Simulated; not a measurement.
# Sc2N2, PBE: a self-consistent calculation at fixed positions

Program: an electronic-structure code (development build), plane waves with its own PAW datasets. The cell is strained, with displaced atoms. It was generated, and needn't be a real material.

## Input

Lengths are in Å, energies in eV and positions fractional. Keys for the starting density, mixing and convergence are left out.

```yaml
crystal:
  lattice:
    - [-2.249333, 4.518635, 2.250146]
    - [2.244548, 0.000995, 2.243372]
    - [2.243398, 2.255278, 0.002144]
  atoms:
    - { symbol: Sc, position: [0.976433, 0.035249, 0.064679] }
    - { symbol: Sc, position: [0.471309, 0.456755, 0.99069] }
    - { symbol: "N", position: [0.252185, 0.695272, 0.494975] }
    - { symbol: "N", position: [0.746947, 0.325656, 0.448868] }
kpoints:
  mp_grid: { grid: [4, 7, 7], shift: [0.0, 0.5, 0.5] }
magnetization:
  spin_polarized: false
scf:
  occupations: { method: fermi_dirac }
  lower_state_search: "off"
hamiltonian:
  pseudopotentials: { kind: paw }
  xc: pbe
basis:
  ecutwfc: 420
```

## Result

- Free energy: -5046.6359 eV per cell, -1261.6590 eV per atom (its zero depends on the PAW datasets)
- Energy extrapolated to zero smearing: -5046.6358 eV per cell
- Valence electrons: 32
- k-points at the start of the run: 99
- Spin: not polarised

Electrons near each atom are the smooth valence density's integral over a sphere (radii in Å: Sc 1.40, N 1.02). The spheres may overlap, only waves up to 11 Å⁻¹ are summed, and the values aren't ionic charges.

| Atom | Electrons |
|---|---|
| Sc 1 | 10.13 |
| Sc 2 | 10.08 |
| N 3 | 4.96 |
| N 4 | 4.95 |

Long-wave Fourier components of the smooth valence density, as the integral over the cell of the density times exp(-iG·r), in electrons:

| h k l | d, Å | Re | Im |
|---|---|---|---|
| 1 0 0 | 5.201 | -0.10 | -0.28 |
| 1 0 1 | 2.716 | 1.04 | -2.69 |
| 0 1 1 | 2.708 | 0.91 | -5.12 |
| 0 1 0 | 2.706 | -2.52 | -2.66 |
| 2 0 0 | 2.601 | 4.40 | 3.59 |
| 1 1 1 | 2.597 | 3.90 | -0.53 |
| 1 -1 0 | 2.595 | 5.17 | 1.13 |
| 0 0 1 | 2.594 | 4.70 | -2.96 |
| 2 0 1 | 2.257 | 14.1 | 2.32 |
| 1 -1 -1 | 2.245 | 12.9 | 2.04 |
| 1 1 0 | 2.244 | 13.7 | 1.41 |
| 2 1 1 | 2.067 | -0.26 | -4.26 |
| 2 -1 0 | 2.066 | 1.34 | 1.88 |
| 1 0 -1 | 2.060 | -1.17 | 1.83 |

This state isn't known to be the ground state.
